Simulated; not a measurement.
# Hf2Br8, a composed functional: a self-consistent calculation at fixed positions

Program: an electronic-structure code (development build), plane waves with its own PAW datasets. The cell is a known structure type with other elements put in, at an estimated volume, with no exact symmetry. It was generated, and needn't be a real material.

## Input

Lengths are in Å, energies in eV and positions fractional. Keys for the starting density, mixing and convergence are left out.

```yaml
crystal:
  lattice:
    - [6.7838783, 0.02672025, -0.05697271]
    - [0.03115415, 7.95845411, -0.02205262]
    - [-2.22254024, -0.02606539, 6.50886281]
  atoms:
    - { symbol: Hf, position: [0.470465, 0.341539, 0.238938] }
    - { symbol: Hf, position: [0.521511, 0.692306, 0.748531] }
    - { symbol: Br, position: [0.228599, 0.581641, 0.992004] }
    - { symbol: Br, position: [0.725651, 0.624453, 0.498638] }
    - { symbol: Br, position: [0.718494, 0.422785, 0.984068] }
    - { symbol: Br, position: [0.270746, 0.382106, 0.515935] }
    - { symbol: Br, position: [0.224851, 0.132141, 0.051795] }
    - { symbol: Br, position: [0.780865, 0.116554, 0.499944] }
    - { symbol: Br, position: [0.780915, 0.844193, 0.978647] }
    - { symbol: Br, position: [0.22894, 0.852573, 0.505683] }
kpoints:
  mp_grid: { grid: [3, 3, 3], shift: [0.0, 0.5, 0.5] }
magnetization:
  spin_polarized: false
scf:
  occupations: { method: cold, width: 0.1782 }
  lower_state_search: "off"
hamiltonian:
  pseudopotentials: { kind: paw }
  xc: { exchange: rpbe, correlation: lda }
basis:
  ecutwfc: 420
```

## Result

- Free energy: -54282.8063 eV per cell, -5428.2806 eV per atom (its zero depends on the PAW datasets)
- Energy extrapolated to zero smearing: -54282.8063 eV per cell
- Valence electrons: 108
- k-points at the start of the run: 14
- Spin: not polarised

Electrons near each atom are the smooth valence density's integral over a sphere (radii in Å: Hf 1.40, Br 1.40). The spheres may overlap, only waves up to 11 Å⁻¹ are summed, and the values aren't ionic charges.

| Atom | Electrons |
|---|---|
| Hf 1 | 23.68 |
| Hf 2 | 23.96 |
| Br 3 | 6.12 |
| Br 4 | 6.15 |
| Br 5 | 6.14 |
| Br 6 | 6.11 |
| Br 7 | 6.17 |
| Br 8 | 6.05 |
| Br 9 | 6.28 |
| Br 10 | 6.15 |

Long-wave Fourier components of the smooth valence density, as its integral over the cell times exp(-iG·r), in electrons:

| h k l | d, Å | Re | Im |
|---|---|---|---|
| 0 1 0 | 7.958 | -25.4 | 3.92 |
| 0 0 1 | 6.490 | 0.82 | 0.62 |
| 1 0 0 | 6.401 | -43.7 | -1.31 |
| 1 0 -1 | 5.572 | 9.05 | 0.32 |
| 0 1 -1 | 5.043 | 36.7 | -3.92 |
| 0 1 1 | 5.016 | -43.2 | 0.93 |
| 1 1 0 | 5.002 | 14.0 | -0.04 |
| 1 -1 0 | 4.974 | 31.3 | 2.95 |
| 1 1 -1 | 4.585 | -41.7 | 3.89 |
| 1 -1 -1 | 4.544 | 38.0 | 1.44 |
| 0 2 0 | 3.979 | -21.0 | 4.25 |
| 1 0 1 | 3.950 | -8.18 | -0.59 |
| 1 1 1 | 3.539 | 31.9 | -0.86 |
| 1 -1 1 | 3.538 | -28.2 | -7.56 |

This state isn't known to be the ground state.
